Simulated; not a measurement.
# In3Yb, PBE: a self-consistent calculation at fixed positions

Program: an electronic-structure code (development build), plane waves with its own PAW datasets. The cell matches entry 1537967 of the Crystallography Open Database, at 1.042 times its volume per atom.

## Input

Lengths are in Å, energies in eV and positions fractional. Keys for the starting density, mixing and convergence are left out.

```yaml
crystal:
  lattice:
    - [4.674077, 0.0, 0.0]
    - [0.0, 4.674077, 0.0]
    - [0.0, 0.0, 4.674077]
  atoms:
    - { symbol: In, position: [0.0, 0.5, 0.5] }
    - { symbol: In, position: [0.5, 0.0, 0.5] }
    - { symbol: In, position: [0.5, 0.5, 0.0] }
    - { symbol: Yb, position: [0.0, 0.0, 0.0] }
kpoints:
  mp_grid: { grid: [4, 4, 4], shift: [0.0, 0.0, 0.0] }
magnetization:
  spin_polarized: false
scf:
  occupations: { method: fermi_dirac }
  lower_state_search: "off"
hamiltonian:
  pseudopotentials: { kind: paw }
  xc: pbe
basis:
  ecutwfc: 420
```

## Result

- Free energy: -30590.0862 eV per cell, -7647.5216 eV per atom (its zero depends on the PAW datasets)
- Energy extrapolated to zero smearing: -30590.0135 eV per cell
- Valence electrons: 63
- k-points at the start of the run: 10
- Spin: not polarised

Electrons near each atom are the smooth valence density's integral over a sphere (radii in Å: In 1.40, Yb 1.40). The spheres may overlap, only waves up to 11 Å⁻¹ are summed, and the values aren't ionic charges.

| Atom | Electrons |
|---|---|
| In 1 | 11.44 |
| In 2 | 11.44 |
| In 3 | 11.44 |
| Yb 4 | 22.02 |

Long-wave Fourier components of the smooth valence density, as its integral over the cell times exp(-iG·r), in electrons:

| h k l | d, Å | Re | Im |
|---|---|---|---|
| 0 0 1 | 4.674 | 9.91 | 0.00 |
| 0 1 0 | 4.674 | 9.91 | 0.00 |
| 1 0 0 | 4.674 | 9.91 | 0.00 |
| 0 1 1 | 3.305 | 9.07 | 0.00 |
| 0 1 -1 | 3.305 | 9.07 | 0.00 |
| 1 0 1 | 3.305 | 9.07 | 0.00 |
| 1 0 -1 | 3.305 | 9.07 | 0.00 |
| 1 1 0 | 3.305 | 9.07 | 0.00 |
| 1 -1 0 | 3.305 | 9.07 | 0.00 |
| 1 1 1 | 2.699 | 35.7 | 0.00 |
| 1 1 -1 | 2.699 | 35.7 | 0.00 |
| 1 -1 1 | 2.699 | 35.7 | 0.00 |
| 1 -1 -1 | 2.699 | 35.7 | 0.00 |
| 0 0 2 | 2.337 | 31.2 | 0.00 |

This state isn't known to be the ground state.
